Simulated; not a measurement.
# Ga3Pt9Li3, LDA: a self-consistent calculation at fixed positions

Program: an electronic-structure code (development build), plane waves with its own PAW datasets. The cell is a known structure type with other elements put in, at an estimated volume. It was generated, and needn't be a real material.

## Input

Lengths are in Å, energies in eV and positions fractional. Keys for the starting density, mixing and convergence are left out.

```yaml
crystal:
  lattice:
    - [4.833581, 8.372008, 0.0]
    - [-4.833581, 8.372008, 0.0]
    - [0.0, 0.0, 2.897218]
  atoms:
    - { symbol: Ga, position: [0.0, 0.0, 0.5] }
    - { symbol: Ga, position: [0.3333, 0.3334, 0.0] }
    - { symbol: Ga, position: [0.6667, 0.6666, 0.0] }
    - { symbol: Pt, position: [0.5169, 0.3212, 0.5] }
    - { symbol: Pt, position: [0.3212, 0.1619, 0.5] }
    - { symbol: Pt, position: [0.1619, 0.5169, 0.5] }
    - { symbol: Pt, position: [0.8381, 0.6788, 0.5] }
    - { symbol: Pt, position: [0.4831, 0.8381, 0.5] }
    - { symbol: Pt, position: [0.6788, 0.4831, 0.5] }
    - { symbol: Li, position: [0.3314, 0.6686, 0.0] }
    - { symbol: Li, position: [0.6686, 0.0, 0.0] }
    - { symbol: Li, position: [0.0, 0.3314, 0.0] }
    - { symbol: Pt, position: [0.8221, 0.1779, 0.0] }
    - { symbol: Pt, position: [0.1779, 0.0, 0.0] }
    - { symbol: Pt, position: [0.0, 0.8221, 0.0] }
kpoints:
  mp_grid: { grid: [2, 2, 6], shift: [0.0, 0.0, 0.0] }
magnetization:
  spin_polarized: false
scf:
  occupations: { method: gaussian, width: 0.0134 }
  lower_state_search: "off"
hamiltonian:
  pseudopotentials: { kind: paw }
  xc: lda
basis:
  ecutwfc: 420
```

## Result

- Free energy: -121931.9152 eV per cell, -8128.7943 eV per atom (its zero depends on the PAW datasets)
- Energy extrapolated to zero smearing: -121931.9143 eV per cell
- Valence electrons: 210
- k-points at the start of the run: 12
- Spin: not polarised

Electrons near each atom are the smooth valence density's integral over a sphere (radii in Å: Ga 1.40, Pt 1.40, Li 1.40). The spheres may overlap, only waves up to 11 Å⁻¹ are summed, and the values aren't ionic charges.

| Atom | Electrons |
|---|---|
| Ga 1 | 14.04 |
| Ga 2 | 14.05 |
| Ga 3 | 14.05 |
| Pt 4 | 17.20 |
| Pt 5 | 17.20 |
| Pt 6 | 17.20 |
| Pt 7 | 17.20 |
| Pt 8 | 17.20 |
| Pt 9 | 17.20 |
| Li 10 | 2.59 |
| Li 11 | 2.58 |
| Li 12 | 2.59 |
| Pt 13 | 17.20 |
| Pt 14 | 17.20 |
| Pt 15 | 17.20 |

Long-wave Fourier components of the smooth valence density, as its integral over the cell times exp(-iG·r), in electrons:

| h k l | d, Å | Re | Im |
|---|---|---|---|
| 1 1 0 | 8.372 | 1.28 | 0.00 |
| 1 0 0 | 8.372 | 1.28 | 0.00 |
| 0 1 0 | 8.372 | 1.27 | 0.00 |
| 2 1 0 | 4.834 | 41.3 | 37.9 |
| 1 2 0 | 4.834 | 41.3 | -37.9 |
| 1 -1 0 | 4.834 | 41.3 | -37.9 |
| 2 2 0 | 4.186 | -5.91 | 0.00 |
| 2 0 0 | 4.186 | -5.91 | 0.00 |
| 0 2 0 | 4.186 | -5.88 | 0.00 |
| 3 2 0 | 3.164 | 4.14 | 1.03 |
| 3 1 0 | 3.164 | 4.14 | 1.03 |
| 2 3 0 | 3.164 | 4.15 | -1.03 |
| 2 -1 0 | 3.164 | 4.15 | -1.03 |
| 1 3 0 | 3.164 | 4.12 | -1.03 |

This state isn't known to be the ground state.
